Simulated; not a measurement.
# CrB4, LDA with spin-orbit coupling: a self-consistent calculation at fixed positions

Program: an electronic-structure code (development build), plane waves with its own PAW datasets. The cell matches entry 4326766 of the Crystallography Open Database, at 1.031 times its volume per atom.

## Input

Lengths are in Å, energies in eV and positions fractional. Keys for the starting density, mixing and convergence are left out.

```yaml
crystal:
  lattice:
    - [-2.3982183, 2.7706639, 1.45043669]
    - [2.3982183, -2.7706639, 1.45043669]
    - [2.3982183, 2.7706639, -1.45043669]
  atoms:
    - { symbol: Cr, position: [0.0, 0.0, 0.0], spin: 3, spin_axis: [0.60852, 0.70303, -0.36803] }
    - { symbol: B, position: [0.3441, 0.1933, 0.5374] }
    - { symbol: B, position: [0.6559, 0.8067, 0.4626] }
    - { symbol: B, position: [0.6559, 0.1933, 0.8492] }
    - { symbol: B, position: [0.3441, 0.8067, 0.1508] }
kpoints:
  mp_grid: { grid: [7, 7, 5], shift: [0.5, 0.0, 0.5] }
magnetization:
  noncollinear: true
  spin_orbit: true
scf:
  occupations: { method: fermi_dirac, width: 0.0132 }
hamiltonian:
  pseudopotentials: { kind: paw_fr }
  xc: lda
basis:
  ecutwfc: 420
```

## Result

- Free energy: -3923.7818 eV per cell, -784.7564 eV per atom (its zero depends on the PAW datasets)
- Energy extrapolated to zero smearing: -3923.7816 eV per cell
- Valence electrons: 26
- k-points at the start of the run: 123
- Spin: spinor wavefunctions, with every site's spin moment under 0.01 μB

Electrons near each atom are the smooth valence density's integral over a sphere (radii in Å: Cr 1.40, B 1.15). The spheres may overlap, only waves up to 11 Å⁻¹ are summed, and the values aren't ionic charges.

| Atom | Electrons |
|---|---|
| Cr 1 | 14.55 |
| B 2 | 3.30 |
| B 3 | 3.30 |
| B 4 | 3.30 |
| B 5 | 3.30 |

Long-wave Fourier components of the smooth valence density, as its integral over the cell times exp(-iG·r), in electrons:

| h k l | d, Å | Re | Im |
|---|---|---|---|
| 1 -1 0 | 3.627 | 9.17 | 0.00 |
| 0 0 1 | 3.627 | 9.17 | 0.00 |
| 1 -1 1 | 2.771 | 7.02 | 0.00 |
| 0 1 -1 | 2.570 | 6.10 | 0.00 |
| 1 0 0 | 2.570 | 6.10 | 0.00 |
| 0 1 0 | 2.482 | 9.56 | 0.00 |
| 1 0 -1 | 2.482 | 9.55 | 0.00 |
| 1 -1 -1 | 2.398 | 5.13 | 0.00 |
| 1 -2 1 | 1.849 | 5.72 | 0.00 |
| 2 -1 0 | 1.849 | 5.72 | 0.00 |
| 0 1 -2 | 1.849 | 5.72 | 0.00 |
| 1 0 1 | 1.849 | 5.72 | 0.00 |
| 2 -2 0 | 1.813 | 6.08 | 0.00 |
| 0 0 2 | 1.813 | 6.08 | 0.00 |

This state isn't known to be the ground state.
